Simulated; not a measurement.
# Tl3Y3Mg3, PBE with spin-orbit coupling: a self-consistent calculation at fixed positions

Program: an electronic-structure code (development build), plane waves with its own PAW datasets. The cell matches entry 7222790 of the Crystallography Open Database, at 1.011 times its volume per atom.

## Input

Lengths are in Å, energies in eV and positions fractional. Keys for the starting density, mixing and convergence are left out.

```yaml
crystal:
  lattice:
    - [3.766758, 6.524215, 0.0]
    - [-3.766758, 6.524215, 0.0]
    - [0.0, 0.0, 4.615972]
  atoms:
    - { symbol: Tl, position: [0.3333, 0.3334, 0.5] }
    - { symbol: Tl, position: [0.6667, 0.6666, 0.5] }
    - { symbol: "Y", position: [0.5712, 0.4288, 0.0] }
    - { symbol: "Y", position: [0.4288, 0.0, 0.0] }
    - { symbol: "Y", position: [0.0, 0.5712, 0.0] }
    - { symbol: Tl, position: [0.0, 0.0, 0.0] }
    - { symbol: Mg, position: [0.2442, 0.7558, 0.5] }
    - { symbol: Mg, position: [0.7558, 0.0, 0.5] }
    - { symbol: Mg, position: [0.0, 0.2442, 0.5] }
kpoints:
  mp_grid: { grid: [3, 3, 4], shift: [0.0, 0.0, 0.5] }
magnetization:
  noncollinear: true
  spin_orbit: true
scf:
  occupations: { method: cold, width: 0.019 }
hamiltonian:
  pseudopotentials: { kind: paw_fr }
  xc: pbe
basis:
  ecutwfc: 420
```

## Result

- Free energy: -51763.2506 eV per cell, -5751.4723 eV per atom (its zero depends on the PAW datasets)
- Energy extrapolated to zero smearing: -51763.2506 eV per cell
- Valence electrons: 102
- k-points at the start of the run: 8
- Spin: spinor wavefunctions, with every site's spin moment under 0.01 μB

Electrons near each atom are the smooth valence density's integral over a sphere (radii in Å: Tl 1.40, Y 1.40, Mg 1.40). The spheres may overlap, only waves up to 11 Å⁻¹ are summed, and the values aren't ionic charges.

| Atom | Electrons |
|---|---|
| Tl 1 | 11.54 |
| Tl 2 | 11.54 |
| Y 3 | 8.79 |
| Y 4 | 8.79 |
| Y 5 | 8.79 |
| Tl 6 | 11.51 |
| Mg 7 | 8.97 |
| Mg 8 | 8.97 |
| Mg 9 | 8.97 |

Long-wave Fourier components of the smooth valence density, as its integral over the cell times exp(-iG·r), in electrons:

| h k l | d, Å | Re | Im |
|---|---|---|---|
| 0 1 0 | 6.524 | 2.38 | 0.00 |
| 1 0 0 | 6.524 | 2.39 | 0.00 |
| 1 1 0 | 6.524 | 2.39 | 0.00 |
| 0 0 1 | 4.616 | -12.0 | 0.00 |
| 0 1 1 | 3.768 | 3.56 | 0.00 |
| 0 1 -1 | 3.768 | 3.56 | 0.00 |
| 1 0 1 | 3.768 | 3.55 | 0.00 |
| 1 0 -1 | 3.768 | 3.55 | 0.00 |
| 1 1 1 | 3.768 | 3.55 | 0.00 |
| 1 1 -1 | 3.768 | 3.55 | 0.00 |
| 1 -1 0 | 3.767 | 11.0 | 4.26 |
| 1 2 0 | 3.767 | 11.0 | 4.26 |
| 2 1 0 | 3.767 | 11.0 | -4.26 |
| 0 2 0 | 3.262 | 5.42 | 0.00 |

This state isn't known to be the ground state.
